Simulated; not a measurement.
# AsBi, r2SCAN0: a self-consistent calculation at fixed positions

Program: an electronic-structure code (development build), plane waves with its own PAW datasets. The cell is a known structure type with other elements put in, then strained and with its atoms displaced. It was generated, and needn't be a real material.

## Input

Lengths are in Å, energies in eV and positions fractional. Keys for the starting density, mixing and convergence are left out.

```yaml
crystal:
  lattice:
    - [2.018293, 3.500827, 0.00183]
    - [-2.013399, 3.498001, -0.000488]
    - [0.000448, -2.332247, 3.612254]
  atoms:
    - { symbol: As, position: [0.965437, 0.01225, 0.962153] }
    - { symbol: Bi, position: [0.526318, 0.472869, 0.508141] }
kpoints:
  mp_grid: { grid: [3, 3, 3], shift: [0, 0, 0] }
magnetization:
  spin_polarized: false
scf:
  occupations: { method: fermi_dirac }
hamiltonian:
  pseudopotentials: { kind: paw }
  xc: r2scan0
basis:
  ecutwfc: 500
```

## Result

The hybrid ran on the mesh above. Its free energy and density were then corrected to a 5×5×5 mesh, by adding the change that an r2SCAN run showed between the two meshes.

- Free energy: -17272.1575 eV per cell, -8636.0787 eV per atom (its zero depends on the PAW datasets)
- Valence electrons: 30
- k-points at the start of the run: 14
- Spin: not polarised

Electrons near each atom are the smooth valence density's integral over a sphere (radii in Å: As 1.40, Bi 1.40). The spheres may overlap, only waves up to 11 Å⁻¹ are summed, and the values aren't ionic charges.

| Atom | Electrons |
|---|---|
| As 1 | 14.05 |
| Bi 2 | 12.78 |

Long-wave Fourier components of the smooth valence density, as its integral over the cell times exp(-iG·r), in electrons:

| h k l | d, Å | Re | Im |
|---|---|---|---|
| 0 0 1 | 3.613 | 1.58 | 3.14 |
| 1 1 -1 | 3.330 | 1.98 | -1.54 |
| 1 0 0 | 3.328 | 1.87 | 3.75 |
| 0 1 0 | 3.322 | 2.11 | -2.30 |
| 1 1 0 | 2.940 | 17.5 | 1.43 |
| 0 1 -1 | 2.936 | 16.9 | -1.42 |
| 1 0 -1 | 2.936 | 17.5 | -1.08 |
| 1 0 1 | 2.143 | 11.7 | 2.30 |
| 1 1 -2 | 2.142 | 12.1 | -1.99 |
| 0 1 1 | 2.140 | 12.4 | 1.82 |
| 2 1 -1 | 2.021 | 11.6 | 0.37 |
| 1 2 -1 | 2.018 | 11.4 | -0.25 |
| 1 -1 0 | 2.016 | 11.1 | 0.62 |
| 1 1 1 | 1.843 | 2.30 | 2.57 |

This state isn't known to be the ground state.
